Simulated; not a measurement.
# Cs2NaAlF6, PBEsol: a self-consistent calculation at fixed positions

Program: an electronic-structure code (development build), plane waves with its own PAW datasets. The cell is a known structure type with other elements put in, at an estimated volume. It was generated, and needn't be a real material.

## Input

Lengths are in Å, energies in eV and positions fractional. Keys for the starting density, mixing and convergence are left out.

```yaml
crystal:
  lattice:
    - [0.0, 4.108676, 4.108676]
    - [4.108676, 0.0, 4.108676]
    - [4.108676, 4.108676, 0.0]
  atoms:
    - { symbol: Cs, position: [0.25, 0.25, 0.25] }
    - { symbol: Cs, position: [0.75, 0.75, 0.75] }
    - { symbol: Na, position: [0.5, 0.5, 0.5] }
    - { symbol: Al, position: [0.0, 0.0, 0.0] }
    - { symbol: F, position: [0.7775, 0.2225, 0.2225] }
    - { symbol: F, position: [0.2225, 0.7775, 0.2225] }
    - { symbol: F, position: [0.2225, 0.7775, 0.7775] }
    - { symbol: F, position: [0.7775, 0.2225, 0.7775] }
    - { symbol: F, position: [0.2225, 0.2225, 0.7775] }
    - { symbol: F, position: [0.7775, 0.7775, 0.2225] }
kpoints:
  mp_grid: { grid: [4, 4, 4], shift: [0.0, 0.0, 0.0] }
magnetization:
  spin_polarized: false
scf:
  occupations: { method: fermi_dirac, width: 0.0984 }
  lower_state_search: "off"
hamiltonian:
  pseudopotentials: { kind: paw }
  xc: pbesol
basis:
  ecutwfc: 420
```

## Result

- Free energy: -17989.2005 eV per cell, -1798.9200 eV per atom (its zero depends on the PAW datasets)
- Energy extrapolated to zero smearing: -17989.2005 eV per cell
- Valence electrons: 72
- k-points at the start of the run: 8
- Spin: not polarised

Electrons near each atom are the smooth valence density's integral over a sphere (radii in Å: Cs 1.40, Na 1.40, Al 1.40, F 0.96). The spheres may overlap, only waves up to 11 Å⁻¹ are summed, and the values aren't ionic charges.

| Atom | Electrons |
|---|---|
| Cs 1 | 6.76 |
| Cs 2 | 6.76 |
| Na 3 | 8.46 |
| Al 4 | 4.46 |
| F 5 | 6.76 |
| F 6 | 6.76 |
| F 7 | 6.76 |
| F 8 | 6.76 |
| F 9 | 6.76 |
| F 10 | 6.76 |

Long-wave Fourier components of the smooth valence density, as its integral over the cell times exp(-iG·r), in electrons:

| h k l | d, Å | Re | Im |
|---|---|---|---|
| 0 0 1 | 4.744 | 0.31 | 0.00 |
| 0 1 0 | 4.744 | 0.31 | 0.00 |
| 1 0 0 | 4.744 | 0.31 | 0.00 |
| 1 1 1 | 4.744 | 0.31 | 0.00 |
| 0 1 1 | 4.109 | 11.8 | 0.00 |
| 1 0 1 | 4.109 | 11.8 | 0.00 |
| 1 1 0 | 4.109 | 11.8 | 0.00 |
| 0 1 -1 | 2.905 | 2.96 | 0.00 |
| 1 0 -1 | 2.905 | 2.96 | 0.00 |
| 1 1 2 | 2.905 | 2.96 | 0.00 |
| 1 2 1 | 2.905 | 2.96 | 0.00 |
| 1 -1 0 | 2.905 | 2.96 | 0.00 |
| 2 1 1 | 2.905 | 2.96 | 0.00 |
| 0 1 2 | 2.478 | -7.47 | 0.00 |

This state isn't known to be the ground state.
